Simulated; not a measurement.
# AlBeO4, PBE: a self-consistent calculation at fixed positions

Program: an electronic-structure code (development build), plane waves with its own PAW datasets. The cell is a known structure type with other elements put in, at an estimated volume. It was generated, and needn't be a real material.

## Input

Lengths are in Å, energies in eV and positions fractional. Keys for the starting density, mixing and convergence are left out.

```yaml
crystal:
  lattice:
    - [0.0, 4.388569, 0.0]
    - [4.388569, 0.0, 0.0]
    - [2.194284, 2.194284, -3.372063]
  atoms:
    - { symbol: Al, position: [0.0, 0.0, 0.0] }
    - { symbol: Be, position: [0.75, 0.25, 0.5] }
    - { symbol: O, position: [0.364, 0.002, 0.74] }
    - { symbol: O, position: [0.998, 0.104, 0.26] }
    - { symbol: O, position: [0.896, 0.258, 0.74] }
    - { symbol: O, position: [0.742, 0.636, 0.26] }
kpoints:
  mp_grid: { grid: [5, 5, 5], shift: [0.0, 0.0, 0.0] }
magnetization:
  spin_polarized: false
scf:
  occupations: { method: fermi_dirac }
  lower_state_search: "off"
hamiltonian:
  pseudopotentials: { kind: paw }
  xc: pbe
basis:
  ecutwfc: 420
```

## Result

- Free energy: -2890.9836 eV per cell, -481.8306 eV per atom (its zero depends on the PAW datasets)
- Energy extrapolated to zero smearing: -2890.8476 eV per cell
- Valence electrons: 29
- k-points at the start of the run: 21
- Spin: not polarised

Electrons near each atom are the smooth valence density's integral over a sphere (radii in Å: Al 1.40, Be 1.31, O 0.95). The spheres may overlap, only waves up to 11 Å⁻¹ are summed, and the values aren't ionic charges.

| Atom | Electrons |
|---|---|
| Al 1 | 9.95 |
| Be 2 | 6.14 |
| O 3 | 5.79 |
| O 4 | 5.79 |
| O 5 | 5.79 |
| O 6 | 5.79 |

Long-wave Fourier components of the smooth valence density, as its integral over the cell times exp(-iG·r), in electrons:

| h k l | d, Å | Re | Im |
|---|---|---|---|
| 0 1 0 | 3.678 | 6.38 | -5.09 |
| 0 1 1 | 3.678 | 6.38 | 5.09 |
| 1 0 0 | 3.678 | 6.38 | 5.09 |
| 1 0 1 | 3.678 | 6.38 | -5.09 |
| 0 0 1 | 3.372 | -1.13 | 0.00 |
| 1 1 1 | 3.103 | 1.30 | 0.00 |
| 1 -1 0 | 3.103 | 1.30 | 0.00 |
| 1 -1 1 | 2.283 | 0.38 | -10.2 |
| 1 1 0 | 2.283 | 0.38 | -10.2 |
| 1 1 2 | 2.283 | 0.38 | 10.2 |
| 1 -1 -1 | 2.283 | 0.38 | 10.2 |
| 0 2 1 | 2.194 | -6.52 | 0.00 |
| 2 0 1 | 2.194 | -6.52 | 0.00 |
| 0 1 -1 | 2.001 | -3.72 | -2.16 |

This state isn't known to be the ground state.
